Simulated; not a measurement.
# Mn4Y2, PBE: a self-consistent calculation at fixed positions

Program: an electronic-structure code (development build), plane waves with its own PAW datasets. The cell is strained, with displaced atoms. It was generated, and needn't be a real material.

## Input

Lengths are in Å, energies in eV and positions fractional. Keys for the starting density, mixing and convergence are left out.

```yaml
crystal:
  lattice:
    - [-0.02207, 3.819388, 3.846013]
    - [3.819365, 0.008857, 3.815086]
    - [3.825766, 3.794862, 0.002456]
  atoms:
    - { symbol: Mn, position: [0.664695, 0.637592, 0.606701] }
    - { symbol: Mn, position: [0.113642, 0.613183, 0.671407] }
    - { symbol: Mn, position: [0.627909, 0.640093, 0.139948] }
    - { symbol: Mn, position: [0.619859, 0.10723, 0.675519] }
    - { symbol: "Y", position: [0.03279, 0.931945, 0.973134] }
    - { symbol: "Y", position: [0.27519, 0.246536, 0.202418] }
kpoints:
  mp_grid: { grid: [4, 4, 4], shift: [0.0, 0.0, 0.0] }
magnetization:
  spin_polarized: false
scf:
  occupations: { method: fermi_dirac }
  lower_state_search: "off"
hamiltonian:
  pseudopotentials: { kind: paw }
  xc: pbe
basis:
  ecutwfc: 420
```

## Result

- Free energy: -23289.8449 eV per cell, -3881.6408 eV per atom (its zero depends on the PAW datasets)
- Energy extrapolated to zero smearing: -23289.6497 eV per cell
- Valence electrons: 82
- k-points at the start of the run: 36
- Spin: not polarised

Electrons near each atom are the smooth valence density's integral over a sphere (radii in Å: Mn 1.40, Y 1.40). The spheres may overlap, only waves up to 11 Å⁻¹ are summed, and the values aren't ionic charges.

| Atom | Electrons |
|---|---|
| Mn 1 | 14.38 |
| Mn 2 | 14.47 |
| Mn 3 | 14.44 |
| Mn 4 | 14.44 |
| Y 5 | 9.04 |
| Y 6 | 8.99 |

Long-wave Fourier components of the smooth valence density, as its integral over the cell times exp(-iG·r), in electrons:

| h k l | d, Å | Re | Im |
|---|---|---|---|
| 1 0 0 | 4.443 | -8.59 | 11.2 |
| 1 1 1 | 4.409 | -14.6 | -4.42 |
| 0 0 1 | 4.405 | -3.75 | 14.5 |
| 0 1 0 | 4.395 | -8.79 | 15.2 |
| 0 1 1 | 3.833 | 1.71 | 1.47 |
| 1 1 0 | 3.829 | -8.74 | 2.88 |
| 1 0 1 | 3.803 | -0.93 | -0.95 |
| 1 0 -1 | 2.719 | 7.88 | -8.06 |
| 2 1 1 | 2.710 | 9.83 | 2.37 |
| 1 -1 0 | 2.705 | 8.09 | -3.66 |
| 1 2 1 | 2.699 | 7.60 | 3.96 |
| 1 1 2 | 2.694 | 6.37 | -0.36 |
| 0 1 -1 | 2.687 | 8.85 | -2.48 |
| 2 1 0 | 2.319 | 19.7 | 10.8 |

This state isn't known to be the ground state.
